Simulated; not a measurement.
# Ba2O4Cl2Bi2Br, r2SCAN: a self-consistent calculation at fixed positions

Program: an electronic-structure code (development build), plane waves with its own PAW datasets. The cell is a crystal's, with a point defect. It was generated, and needn't be a real material.

## Input

Lengths are in Å, energies in eV and positions fractional. Keys for the starting density, mixing and convergence are left out.

```yaml
crystal:
  lattice:
    - [6.069951, -0.003369, -0.016932]
    - [3.03866, -6.746118, 0.092795]
    - [0.015963, 0.08729, -5.839075]
  atoms:
    - { symbol: Ba, position: [0.844805, 0.288094, 0.766414] }
    - { symbol: Ba, position: [0.110249, 0.743977, 0.255902] }
    - { symbol: O, position: [0.325819, 0.986904, 0.004035] }
    - { symbol: O, position: [0.711606, 0.005843, 0.49403] }
    - { symbol: O, position: [0.735142, 0.975419, 0.997996] }
    - { symbol: O, position: [0.274898, 0.002124, 0.483505] }
    - { symbol: Cl, position: [0.227241, 0.505071, 0.729547] }
    - { symbol: Cl, position: [0.746735, 0.514371, 0.197103] }
    - { symbol: Bi, position: [0.556645, 0.834795, 0.734116] }
    - { symbol: Bi, position: [0.422898, 0.129204, 0.274537] }
    - { symbol: Br, position: [0.704236, 0.725394, 0.383351] }
kpoints:
  mp_grid: { grid: [3, 3, 3], shift: [0.5, 0.5, 0.5] }
magnetization:
  spin_polarized: false
scf:
  occupations: { method: fermi_dirac }
  lower_state_search: "off"
hamiltonian:
  pseudopotentials: { kind: paw }
  xc: r2scan
basis:
  ecutwfc: 500
```

## Result

- Free energy: -43982.2487 eV per cell, -3998.3862 eV per atom (its zero depends on the PAW datasets)
- Energy extrapolated to zero smearing: -43982.1941 eV per cell
- Valence electrons: 95
- k-points at the start of the run: 14
- Spin: not polarised

Electrons near each atom are the smooth valence density's integral over a sphere (radii in Å: Ba 1.40, O 0.95, Cl 1.28, Bi 1.40, Br 1.40). The spheres may overlap, only waves up to 11 Å⁻¹ are summed, and the values aren't ionic charges.

| Atom | Electrons |
|---|---|
| Ba 1 | 7.31 |
| Ba 2 | 7.43 |
| O 3 | 5.73 |
| O 4 | 5.73 |
| O 5 | 5.59 |
| O 6 | 5.77 |
| Cl 7 | 6.22 |
| Cl 8 | 6.83 |
| Bi 9 | 13.15 |
| Bi 10 | 13.12 |
| Br 11 | 7.57 |

Long-wave Fourier components of the smooth valence density, as its integral over the cell times exp(-iG·r), in electrons:

| h k l | d, Å | Re | Im |
|---|---|---|---|
| 0 1 0 | 6.742 | 23.3 | 9.57 |
| 0 0 1 | 5.837 | -5.36 | -4.01 |
| 1 1 0 | 5.537 | -23.2 | -5.08 |
| 1 0 0 | 5.532 | -18.7 | 5.40 |
| 0 1 -1 | 4.480 | 0.13 | 1.60 |
| 0 1 1 | 4.349 | -4.58 | -5.92 |
| 1 0 1 | 4.051 | -2.06 | 0.77 |
| 1 1 -1 | 4.032 | -2.74 | -5.39 |
| 1 1 1 | 4.003 | 10.5 | 3.40 |
| 1 0 -1 | 3.981 | 6.73 | 0.81 |
| 1 2 0 | 3.614 | -12.0 | -3.54 |
| 1 -1 0 | 3.610 | -12.2 | -0.45 |
| 0 2 0 | 3.371 | 11.2 | 0.17 |
| 1 -1 1 | 3.109 | -29.1 | -3.50 |

This state isn't known to be the ground state.
